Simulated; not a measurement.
# TaNiN2, a composed functional: a self-consistent calculation at fixed positions

Program: an electronic-structure code (development build), plane waves with its own PAW datasets. The cell is a known structure type with other elements put in, at an estimated volume. It was generated, and needn't be a real material.

## Input

Lengths are in Å, energies in eV and positions fractional. Keys for the starting density, mixing and convergence are left out.

```yaml
crystal:
  lattice:
    - [3.0811117, 0.0, 0.0]
    - [-1.54055635, 2.66832512, 0.0]
    - [0.0, -1.77888075, 5.71093369]
  atoms:
    - { symbol: Ta, position: [0.5, 0.0, 0.5] }
    - { symbol: Ni, position: [0.0, 0.0, 0.0] }
    - { symbol: "N", position: [0.119, 0.238, 0.357] }
    - { symbol: "N", position: [0.881, 0.762, 0.643] }
kpoints:
  mp_grid: { grid: [4, 4, 2], shift: [0, 0, 0] }
magnetization:
  spin_polarized: false
scf:
  occupations: { method: cold, width: 0.0145 }
hamiltonian:
  pseudopotentials: { kind: paw }
  xc:
    exchange: pbe
    correlation: pbe
    exx: { coeff: 0.434, omega: 0.194 }
basis:
  ecutwfc: 420
```

## Result

The hybrid ran on the mesh above. Its free energy and density were then corrected to a 7×7×3 mesh, by adding the change that a PBE run showed between the two meshes.

- Free energy: -16538.0195 eV per cell, -4134.5049 eV per atom (its zero depends on the PAW datasets)
- Valence electrons: 41
- k-points at the start of the run: 14
- Spin: not polarised

Electrons near each atom are the smooth valence density's integral over a sphere (radii in Å: Ta 1.40, Ni 1.38, N 1.02). The spheres may overlap, only waves up to 11 Å⁻¹ are summed, and the values aren't ionic charges.

| Atom | Electrons |
|---|---|
| Ta 1 | 12.42 |
| Ni 2 | 17.33 |
| N 3 | 5.39 |
| N 4 | 5.39 |

Long-wave Fourier components of the smooth valence density, as its integral over the cell times exp(-iG·r), in electrons:

| h k l | d, Å | Re | Im |
|---|---|---|---|
| 0 0 1 | 5.711 | 0.38 | 0.00 |
| 0 0 2 | 2.856 | 17.9 | 0.00 |
| 0 1 -1 | 2.636 | 11.9 | 0.00 |
| 1 0 0 | 2.636 | 11.9 | 0.00 |
| 1 -1 0 | 2.636 | 11.9 | 0.00 |
| 1 0 -1 | 2.548 | 18.1 | 0.00 |
| 1 -1 1 | 2.548 | 18.1 | 0.00 |
| 0 1 0 | 2.548 | 18.1 | 0.00 |
| 1 -1 -1 | 2.265 | 10.7 | 0.00 |
| 0 1 -2 | 2.265 | 10.7 | 0.00 |
| 1 0 1 | 2.265 | 10.7 | 0.00 |
| 1 0 -2 | 2.105 | 3.24 | 0.00 |
| 1 -1 2 | 2.105 | 3.24 | 0.00 |
| 0 1 1 | 2.105 | 3.25 | 0.00 |

This state isn't known to be the ground state.
